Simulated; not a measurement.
# Ta4S8Ge, PBE: a self-consistent calculation at fixed positions

Program: an electronic-structure code (development build), plane waves with its own PAW datasets. The cell is a known structure type with other elements put in, then strained and with its atoms displaced. It was generated, and needn't be a real material.

## Input

Lengths are in Å, energies in eV and positions fractional. Keys for the starting density, mixing and convergence are left out.

```yaml
crystal:
  lattice:
    - [-3.3e-05, 4.817091, 4.816921]
    - [4.816135, 0.000167, 4.816721]
    - [4.816001, 4.816757, 0.000301]
  atoms:
    - { symbol: Ta, position: [0.579904, 0.609221, 0.61722] }
    - { symbol: Ta, position: [0.192147, 0.622, 0.574729] }
    - { symbol: Ta, position: [0.589888, 0.629674, 0.16434] }
    - { symbol: Ta, position: [0.588401, 0.209956, 0.601214] }
    - { symbol: S, position: [0.836079, 0.865411, 0.89537] }
    - { symbol: S, position: [0.387627, 0.869863, 0.883859] }
    - { symbol: S, position: [0.850873, 0.859029, 0.40253] }
    - { symbol: S, position: [0.880475, 0.410473, 0.838014] }
    - { symbol: S, position: [0.366346, 0.361794, 0.363096] }
    - { symbol: S, position: [0.915237, 0.343318, 0.352125] }
    - { symbol: S, position: [0.34768, 0.409588, 0.89223] }
    - { symbol: S, position: [0.322255, 0.943605, 0.349224] }
    - { symbol: Ge, position: [0.022572, 0.983094, 0.984562] }
kpoints:
  mp_grid: { grid: [3, 3, 3], shift: [0.0, 0.0, 0.0] }
magnetization:
  spin_polarized: false
scf:
  occupations: { method: fermi_dirac }
  lower_state_search: "off"
hamiltonian:
  pseudopotentials: { kind: paw }
  xc: pbe
basis:
  ecutwfc: 420
```

## Result

- Free energy: -51247.9066 eV per cell, -3942.1467 eV per atom (its zero depends on the PAW datasets)
- Energy extrapolated to zero smearing: -51247.8136 eV per cell
- Valence electrons: 114
- k-points at the start of the run: 14
- Spin: not polarised

Electrons near each atom are the smooth valence density's integral over a sphere (radii in Å: Ta 1.40, S 1.32, Ge 1.40). The spheres may overlap, only waves up to 11 Å⁻¹ are summed, and the values aren't ionic charges.

| Atom | Electrons |
|---|---|
| Ta 1 | 11.71 |
| Ta 2 | 11.81 |
| Ta 3 | 11.67 |
| Ta 4 | 11.67 |
| S 5 | 5.63 |
| S 6 | 5.83 |
| S 7 | 5.52 |
| S 8 | 5.49 |
| S 9 | 5.74 |
| S 10 | 5.51 |
| S 11 | 5.91 |
| S 12 | 5.60 |
| Ge 13 | 13.44 |

Long-wave Fourier components of the smooth valence density, as its integral over the cell times exp(-iG·r), in electrons:

| h k l | d, Å | Re | Im |
|---|---|---|---|
| 1 0 0 | 5.562 | -9.86 | 3.34 |
| 1 1 1 | 5.562 | -8.54 | -9.22 |
| 0 1 0 | 5.562 | -8.01 | 12.2 |
| 0 0 1 | 5.561 | -7.15 | 9.09 |
| 1 0 1 | 4.817 | 15.0 | 0.12 |
| 1 1 0 | 4.817 | 19.3 | -0.89 |
| 0 1 1 | 4.816 | 18.0 | 1.90 |
| 2 1 1 | 3.406 | 13.0 | 0.50 |
| 1 -1 0 | 3.406 | 13.3 | -0.41 |
| 0 1 -1 | 3.406 | 12.7 | 5.21 |
| 1 2 1 | 3.406 | 13.0 | 1.85 |
| 1 1 2 | 3.406 | 11.0 | 3.71 |
| 1 0 -1 | 3.406 | 12.6 | 1.85 |
| 2 0 1 | 2.905 | 13.8 | 7.80 |

This state isn't known to be the ground state.
